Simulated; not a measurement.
# O3PbFe, LC-ωPBE: a self-consistent calculation at fixed positions

Program: an electronic-structure code (development build), plane waves with its own PAW datasets. The cell is a known structure type with other elements put in, at an estimated volume. It was generated, and needn't be a real material.

## Input

Lengths are in Å, energies in eV and positions fractional. Keys for the starting density, mixing and convergence are left out.

```yaml
crystal:
  lattice:
    - [3.88192346, 0.0, 0.0]
    - [0.0, 3.88192346, 0.0]
    - [0.0, 0.0, 4.11152321]
  atoms:
    - { symbol: O, position: [0.5, 0.0, 0.613] }
    - { symbol: O, position: [0.0, 0.5, 0.613] }
    - { symbol: O, position: [0.5, 0.5, 0.1339] }
    - { symbol: Pb, position: [0.0, 0.0, 0.0] }
    - { symbol: Fe, position: [0.5, 0.5, 0.5281], spin: 4.0 }
kpoints:
  mp_grid: { grid: [5, 5, 5], shift: [0, 0, 0] }
magnetization:
  spin_polarized: true
scf:
  occupations: { method: fermi_dirac, width: 0.1069 }
hamiltonian:
  pseudopotentials: { kind: paw }
  xc: lc_wpbe
basis:
  ecutwfc: 420
```

## Result

- Free energy: -18077.6378 eV per cell, -3615.5276 eV per atom (its zero depends on the PAW datasets)
- Energy extrapolated to zero smearing: -18077.6378 eV per cell
- Valence electrons: 48
- k-points at the start of the run: 18
- Spin: collinear
- Total spin moment of the cell: about 4.0 μB

Electrons near each atom are the smooth valence density's integral over a sphere (radii in Å: O 0.95, Pb 1.40, Fe 1.40). The spheres may overlap, only waves up to 11 Å⁻¹ are summed, and the values aren't ionic charges. The spin moments are the program's own, from other spheres that don't overlap.

| Atom | Electrons | Spin moment, μB |
|---|---|---|
| O 1 | 5.70 | 0.10 |
| O 2 | 5.70 | 0.10 |
| O 3 | 5.73 | 0.13 |
| Pb 4 | 11.77 | 0.01 |
| Fe 5 | 16.74 | 3.00 |

Long-wave Fourier components of the smooth valence density, as the integral over the cell of the density times exp(-iG·r), in electrons:

| h k l | d, Å | Re | Im |
|---|---|---|---|
| 0 0 1 | 4.112 | -7.56 | 5.11 |
| 0 1 0 | 3.882 | -8.29 | 0.00 |
| 1 0 0 | 3.882 | -8.29 | 0.00 |
| 0 1 1 | 2.823 | 14.7 | 1.32 |
| 0 1 -1 | 2.823 | 14.7 | -1.32 |
| 1 0 1 | 2.823 | 14.7 | 1.32 |
| 1 0 -1 | 2.823 | 14.7 | -1.32 |
| 1 1 0 | 2.745 | 13.0 | 0.00 |
| 1 -1 0 | 2.745 | 13.0 | 0.00 |
| 1 1 1 | 2.283 | 3.98 | -5.79 |
| 1 1 -1 | 2.283 | 3.98 | 5.79 |
| 1 -1 1 | 2.283 | 3.98 | -5.79 |
| 1 -1 -1 | 2.283 | 3.98 | 5.79 |
| 0 0 2 | 2.056 | 13.1 | -12.3 |

This state isn't known to be the ground state. A hybrid can settle in a wrong state on a partly filled d or f shell, so these values are doubtful.
